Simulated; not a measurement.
# ZnAl2Se4, a composed functional: a self-consistent calculation at fixed positions

Program: an electronic-structure code (development build), plane waves with its own PAW datasets. The cell is strained, with displaced atoms. It was generated, and needn't be a real material.

## Input

Lengths are in Å, energies in eV and positions fractional. Keys for the starting density, mixing and convergence are left out.

```yaml
crystal:
  lattice:
    - [-0.032335, 5.809619, 0.067599]
    - [5.705358, -0.032335, 0.074738]
    - [2.762493, 2.821694, -5.136073]
  atoms:
    - { symbol: Zn, position: [0.977181, 0.001183, 0.991461] }
    - { symbol: Al, position: [0.701994, 0.165018, 0.570387] }
    - { symbol: Se, position: [0.355109, 0.336275, 0.7542] }
    - { symbol: Se, position: [0.604091, 0.065783, 0.280464] }
    - { symbol: Se, position: [0.892906, 0.906921, 0.715497] }
    - { symbol: Se, position: [0.099447, 0.550495, 0.338465] }
    - { symbol: Al, position: [0.520979, 0.517845, 0.967881] }
kpoints:
  mp_grid: { grid: [4, 4, 4], shift: [0.5, 0.5, 0.5] }
magnetization:
  spin_polarized: false
scf:
  occupations: { method: methfessel_paxton, width: 0.1572 }
  lower_state_search: "off"
hamiltonian:
  pseudopotentials: { kind: paw }
  xc: { exchange: r2scan, correlation: pbesol }
basis:
  ecutwfc: 500
```

## Result

- Free energy: -26356.4148 eV per cell, -3765.2021 eV per atom (its zero depends on the PAW datasets)
- Energy extrapolated to zero smearing: -26356.4148 eV per cell
- Valence electrons: 82
- k-points at the start of the run: 32
- Spin: not polarised

Electrons near each atom are the smooth valence density's integral over a sphere (radii in Å: Zn 1.40, Al 1.40, Se 1.40). The spheres may overlap, only waves up to 11 Å⁻¹ are summed, and the values aren't ionic charges.

| Atom | Electrons |
|---|---|
| Zn 1 | 11.41 |
| Al 2 | 2.71 |
| Se 3 | 15.24 |
| Se 4 | 15.15 |
| Se 5 | 15.45 |
| Se 6 | 15.00 |
| Al 7 | 1.79 |

Long-wave Fourier components of the smooth valence density, as its integral over the cell times exp(-iG·r), in electrons:

| h k l | d, Å | Re | Im |
|---|---|---|---|
| 0 0 1 | 5.205 | -2.25 | 3.30 |
| 1 0 0 | 5.126 | 10.9 | 1.13 |
| 0 1 0 | 5.061 | 13.5 | -6.72 |
| 1 0 1 | 5.019 | 5.85 | 4.20 |
| 0 1 1 | 4.945 | 13.1 | 1.48 |
| 1 -1 0 | 4.093 | 10.2 | 8.30 |
| 1 1 1 | 4.046 | 9.41 | 3.13 |
| 1 1 0 | 3.253 | -3.26 | 42.7 |
| 1 -1 1 | 3.221 | 21.2 | 41.5 |
| 1 -1 -1 | 3.214 | 9.52 | -44.4 |
| 1 1 2 | 3.139 | 10.4 | -41.0 |
| 1 0 -1 | 3.012 | 0.29 | -1.60 |
| 0 1 -1 | 3.001 | 7.10 | -5.06 |
| 1 0 2 | 2.947 | 17.4 | 2.03 |

This state isn't known to be the ground state.
